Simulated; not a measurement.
# Ni5Zn5H6Hf3, PBE: a self-consistent calculation at fixed positions

Program: an electronic-structure code (development build), plane waves with its own PAW datasets. The cell is a stack of two films. It was generated, and needn't be a real material.

## Input

Lengths are in Å, energies in eV and positions fractional. Keys for the starting density, mixing and convergence are left out.

```yaml
crystal:
  lattice:
    - [3.118873, 0.039062, 0.016408]
    - [-0.683732, 3.509732, -0.017455]
    - [0.101026, -0.073561, 18.782514]
  atoms:
    - { symbol: Ni, position: [0.322257, 0.105931, 0.062064] }
    - { symbol: Ni, position: [0.249801, 0.582613, 0.180384] }
    - { symbol: Ni, position: [0.254131, 0.075508, 0.296152] }
    - { symbol: Ni, position: [0.274893, 0.591377, 0.408139] }
    - { symbol: Ni, position: [0.289986, 0.077314, 0.524029] }
    - { symbol: Zn, position: [0.75147, 0.564427, 0.066367] }
    - { symbol: Zn, position: [0.824848, 0.107336, 0.183175] }
    - { symbol: Zn, position: [0.798522, 0.585945, 0.295391] }
    - { symbol: Zn, position: [0.830188, 0.059931, 0.415558] }
    - { symbol: Zn, position: [0.73493, 0.53667, 0.53181] }
    - { symbol: H, position: [0.720795, 0.042186, 0.697611] }
    - { symbol: H, position: [0.072399, 0.580739, 0.83056] }
    - { symbol: H, position: [0.428932, 0.183435, 0.953562] }
    - { symbol: H, position: [0.033104, 0.663917, 0.637669] }
    - { symbol: H, position: [0.380108, 0.29476, 0.767843] }
    - { symbol: H, position: [0.756491, 0.853722, 0.887922] }
    - { symbol: Hf, position: [0.35331, 0.36081, 0.671062] }
    - { symbol: Hf, position: [0.735015, 0.918022, 0.794704] }
    - { symbol: Hf, position: [0.12139, 0.52214, 0.929186] }
kpoints:
  mp_grid: { grid: [6, 5, 1], shift: [0.5, 0.5, 0.5] }
magnetization:
  spin_polarized: false
scf:
  occupations: { method: fermi_dirac }
  lower_state_search: "off"
hamiltonian:
  pseudopotentials: { kind: paw }
  xc: pbe
basis:
  ecutwfc: 420
```

## Result

- Free energy: -93049.6050 eV per cell, -4897.3476 eV per atom (its zero depends on the PAW datasets)
- Energy extrapolated to zero smearing: -93049.4858 eV per cell
- Valence electrons: 234
- k-points at the start of the run: 15
- Spin: not polarised

Electrons near each atom are the smooth valence density's integral over a sphere (radii in Å: Ni 1.38, Zn 1.40, H 0.66, Hf 1.40). The spheres may overlap, only waves up to 11 Å⁻¹ are summed, and the values aren't ionic charges.

| Atom | Electrons |
|---|---|
| Ni 1 | 17.99 |
| Ni 2 | 18.05 |
| Ni 3 | 17.99 |
| Ni 4 | 17.91 |
| Ni 5 | 18.02 |
| Zn 6 | 12.10 |
| Zn 7 | 12.03 |
| Zn 8 | 11.94 |
| Zn 9 | 11.86 |
| Zn 10 | 11.93 |
| H 11 | 0.77 |
| H 12 | 0.75 |
| H 13 | 0.72 |
| H 14 | 0.72 |
| H 15 | 0.75 |
| H 16 | 0.76 |
| Hf 17 | 24.20 |
| Hf 18 | 24.25 |
| Hf 19 | 24.11 |

Long-wave Fourier components of the smooth valence density, as its integral over the cell times exp(-iG·r), in electrons:

| h k l | d, Å | Re | Im |
|---|---|---|---|
| 0 0 1 | 18.781 | -3.76 | -15.0 |
| 0 0 2 | 9.391 | -3.41 | 2.02 |
| 0 0 3 | 6.260 | -5.03 | -8.42 |
| 0 0 4 | 4.695 | 5.54 | 2.39 |
| 0 0 5 | 3.756 | -12.2 | 1.18 |
| 0 1 0 | 3.518 | -11.4 | -8.65 |
| 0 1 -1 | 3.463 | -11.7 | 9.96 |
| 0 1 1 | 3.453 | -5.08 | 7.41 |
| 0 1 -2 | 3.303 | 11.8 | -9.87 |
| 0 1 2 | 3.286 | -38.6 | 1.06 |
| 0 0 6 | 3.130 | -0.07 | -5.32 |
| 0 1 -3 | 3.077 | -24.6 | 2.54 |
| 1 0 0 | 3.069 | -1.60 | -35.1 |
| 0 1 3 | 3.057 | -17.2 | -42.2 |

This state isn't known to be the ground state.
